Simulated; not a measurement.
# P2Mn2Au, a composed functional: a self-consistent calculation at fixed positions

Program: an electronic-structure code (development build), plane waves with its own PAW datasets. The cell is a known structure type with other elements put in, at an estimated volume. It was generated, and needn't be a real material.

## Input

Lengths are in Å, energies in eV and positions fractional. Keys for the starting density, mixing and convergence are left out.

```yaml
crystal:
  lattice:
    - [0.0, 3.84143774, 0.0]
    - [3.84143774, 0.0, 0.0]
    - [1.92071887, 1.92071887, -4.9749362]
  atoms:
    - { symbol: P, position: [0.3643, 0.3643, 0.2714], spin: 0.0 }
    - { symbol: P, position: [0.6357, 0.6357, 0.7286], spin: 0.0 }
    - { symbol: Mn, position: [0.75, 0.25, 0.5], spin: 4.5 }
    - { symbol: Mn, position: [0.25, 0.75, 0.5], spin: -4.5 }
    - { symbol: Au, position: [0.0, 0.0, 0.0], spin: 0.0 }
kpoints:
  mp_grid: { grid: [5, 5, 4], shift: [0, 0, 0] }
magnetization:
  spin_polarized: true
scf:
  occupations: { method: fermi_dirac, width: 0.1101 }
hamiltonian:
  pseudopotentials: { kind: paw }
  xc:
    exchange: pbe
    correlation: pbe
    exx: { coeff: 0.446, omega: 0.208 }
basis:
  ecutwfc: 420
```

## Result

- Free energy: -22461.9185 eV per cell, -4492.3837 eV per atom (its zero depends on the PAW datasets)
- Energy extrapolated to zero smearing: -22461.8809 eV per cell
- Valence electrons: 59
- k-points at the start of the run: 33
- Spin: collinear
- Total spin moment of the cell: about 0.0 μB

Electrons near each atom are the smooth valence density's integral over a sphere (radii in Å: P 1.39, Mn 1.40, Au 1.40). The spheres may overlap, only waves up to 11 Å⁻¹ are summed, and the values aren't ionic charges. The spin moments are the program's own, from other spheres that don't overlap.

| Atom | Electrons | Spin moment, μB |
|---|---|---|
| P 1 | 5.12 | 0.00 |
| P 2 | 5.12 | 0.00 |
| Mn 3 | 15.08 | 3.62 |
| Mn 4 | 15.08 | -3.63 |
| Au 5 | 17.74 | 0.00 |

Long-wave Fourier components of the smooth valence density, as its integral over the cell times exp(-iG·r), in electrons:

| h k l | d, Å | Re | Im |
|---|---|---|---|
| 0 0 1 | 4.975 | -11.0 | 0.00 |
| 0 1 0 | 3.584 | 10.2 | 0.00 |
| 0 1 1 | 3.584 | 10.2 | 0.00 |
| 1 0 0 | 3.584 | 10.2 | 0.00 |
| 1 0 1 | 3.584 | 10.2 | 0.00 |
| 1 1 1 | 2.716 | -5.96 | 0.00 |
| 1 -1 0 | 2.716 | -5.96 | 0.00 |
| 0 1 2 | 2.510 | 11.8 | 0.00 |
| 0 1 -1 | 2.510 | 11.8 | 0.00 |
| 1 0 2 | 2.510 | 11.8 | 0.00 |
| 1 0 -1 | 2.510 | 11.8 | 0.00 |
| 0 0 2 | 2.487 | 25.9 | 0.00 |
| 1 1 0 | 2.384 | 26.5 | 0.00 |
| 1 1 2 | 2.384 | 26.5 | 0.00 |

This state isn't known to be the ground state.
